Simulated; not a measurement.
# Te4Sn4, HSE06: a self-consistent calculation at fixed positions

Program: an electronic-structure code (development build), plane waves with its own PAW datasets. The cell is strained, with displaced atoms. It was generated, and needn't be a real material.

## Input

Lengths are in Å, energies in eV and positions fractional. Keys for the starting density, mixing and convergence are left out.

```yaml
crystal:
  lattice:
    - [-3.241513, 6.458501, 3.219459]
    - [3.176372, -3.209917, 6.335109]
    - [3.253659, 3.2457, -0.020752]
  atoms:
    - { symbol: Te, position: [0.26165, 0.372466, 0.887473] }
    - { symbol: Te, position: [0.247608, 0.870542, 0.362109] }
    - { symbol: Te, position: [0.745176, 0.12229, 0.620034] }
    - { symbol: Te, position: [0.749792, 0.613927, 0.128018] }
    - { symbol: Sn, position: [0.000786, 0.998398, 0.006613] }
    - { symbol: Sn, position: [0.007565, 0.500135, 0.49144] }
    - { symbol: Sn, position: [0.506274, 0.75283, 0.751019] }
    - { symbol: Sn, position: [0.501441, 0.242717, 0.248384] }
kpoints:
  mp_grid: { grid: [1, 1, 3], shift: [0, 0, 0] }
magnetization:
  spin_polarized: false
scf:
  occupations: { method: fermi_dirac, width: 0.0396 }
hamiltonian:
  pseudopotentials: { kind: paw }
  xc: hse06
basis:
  ecutwfc: 420
```

## Result

The hybrid ran on the mesh above. Its free energy and density were then corrected to a 3×3×4 mesh, by adding the change that a PBE run showed between the two meshes.

- Free energy: -52052.9913 eV per cell, -6506.6239 eV per atom (its zero depends on the PAW datasets)
- Valence electrons: 120
- k-points at the start of the run: 2
- Spin: not polarised

Electrons near each atom are the smooth valence density's integral over a sphere (radii in Å: Te 1.40, Sn 1.40). The spheres may overlap, only waves up to 11 Å⁻¹ are summed, and the values aren't ionic charges.

| Atom | Electrons |
|---|---|
| Te 1 | 14.08 |
| Te 2 | 14.09 |
| Te 3 | 14.09 |
| Te 4 | 14.08 |
| Sn 5 | 11.95 |
| Sn 6 | 11.96 |
| Sn 7 | 11.96 |
| Sn 8 | 11.98 |

Long-wave Fourier components of the smooth valence density, as its integral over the cell times exp(-iG·r), in electrons:

| h k l | d, Å | Re | Im |
|---|---|---|---|
| 0 1 0 | 7.655 | 0.14 | -0.30 |
| 1 0 0 | 7.462 | -1.31 | -0.01 |
| 1 -1 0 | 5.895 | -0.48 | -1.16 |
| 1 1 0 | 4.922 | 0.12 | 1.31 |
| 0 0 1 | 4.401 | 1.12 | -2.79 |
| 1 0 1 | 4.383 | -1.98 | -3.26 |
| 1 -1 1 | 3.905 | 0.63 | 0.09 |
| 0 1 1 | 3.893 | -0.61 | -0.04 |
| 0 2 0 | 3.828 | 1.00 | -0.27 |
| 0 1 -1 | 3.742 | -6.42 | -1.09 |
| 2 0 0 | 3.731 | -6.33 | -1.32 |
| 1 1 1 | 3.710 | -6.22 | -1.76 |
| 1 -2 0 | 3.683 | -6.28 | 1.50 |
| 2 -1 0 | 3.618 | -0.45 | -1.32 |

This state isn't known to be the ground state.
